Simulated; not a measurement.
# Rb2Sn2, PBE: a self-consistent calculation at fixed positions

Program: an electronic-structure code (development build), plane waves with its own PAW datasets. The cell is a known structure type with other elements put in, at an estimated volume. It was generated, and needn't be a real material.

## Input

Lengths are in Å, energies in eV and positions fractional. Keys for the starting density, mixing and convergence are left out.

```yaml
crystal:
  lattice:
    - [5.5478, 0.0, 0.0]
    - [0.0, 5.5478, 0.0]
    - [0.0, 0.0, 4.74797]
  atoms:
    - { symbol: Rb, position: [0.5, 0.5, 0.0] }
    - { symbol: Sn, position: [0.0, 0.5, 0.5] }
    - { symbol: Sn, position: [0.5, 0.0, 0.5] }
    - { symbol: Rb, position: [0.0, 0.0, 0.0] }
kpoints:
  mp_grid: { grid: [3, 3, 4], shift: [0.0, 0.0, 0.0] }
magnetization:
  spin_polarized: false
scf:
  occupations: { method: gaussian, width: 0.0144 }
  lower_state_search: "off"
hamiltonian:
  pseudopotentials: { kind: paw }
  xc: pbe
basis:
  ecutwfc: 420
```

## Result

- Free energy: -18582.4339 eV per cell, -4645.6085 eV per atom (its zero depends on the PAW datasets)
- Energy extrapolated to zero smearing: -18582.4337 eV per cell
- Valence electrons: 46
- k-points at the start of the run: 9
- Spin: not polarised

Electrons near each atom are the smooth valence density's integral over a sphere (radii in Å: Rb 1.40, Sn 1.40). The spheres may overlap, only waves up to 11 Å⁻¹ are summed, and the values aren't ionic charges.

| Atom | Electrons |
|---|---|
| Rb 1 | 7.51 |
| Sn 2 | 12.09 |
| Sn 3 | 12.09 |
| Rb 4 | 7.51 |

Long-wave Fourier components of the smooth valence density, as the integral over the cell of the density times exp(-iG·r), in electrons:

| h k l | d, Å | Re | Im |
|---|---|---|---|
| 0 0 1 | 4.748 | -9.42 | 0.00 |
| 1 1 0 | 3.923 | -8.79 | 0.00 |
| 1 -1 0 | 3.923 | -8.79 | 0.00 |
| 1 1 1 | 3.024 | 24.7 | 0.00 |
| 1 1 -1 | 3.024 | 24.7 | 0.00 |
| 1 -1 1 | 3.024 | 24.7 | 0.00 |
| 1 -1 -1 | 3.024 | 24.7 | 0.00 |
| 0 2 0 | 2.774 | 22.5 | 0.00 |
| 2 0 0 | 2.774 | 22.5 | 0.00 |
| 0 2 1 | 2.395 | -7.05 | 0.00 |
| 0 2 -1 | 2.395 | -7.05 | 0.00 |
| 2 0 1 | 2.395 | -7.05 | 0.00 |
| 2 0 -1 | 2.395 | -7.05 | 0.00 |
| 0 0 2 | 2.374 | 18.6 | 0.00 |

This state isn't known to be the ground state.
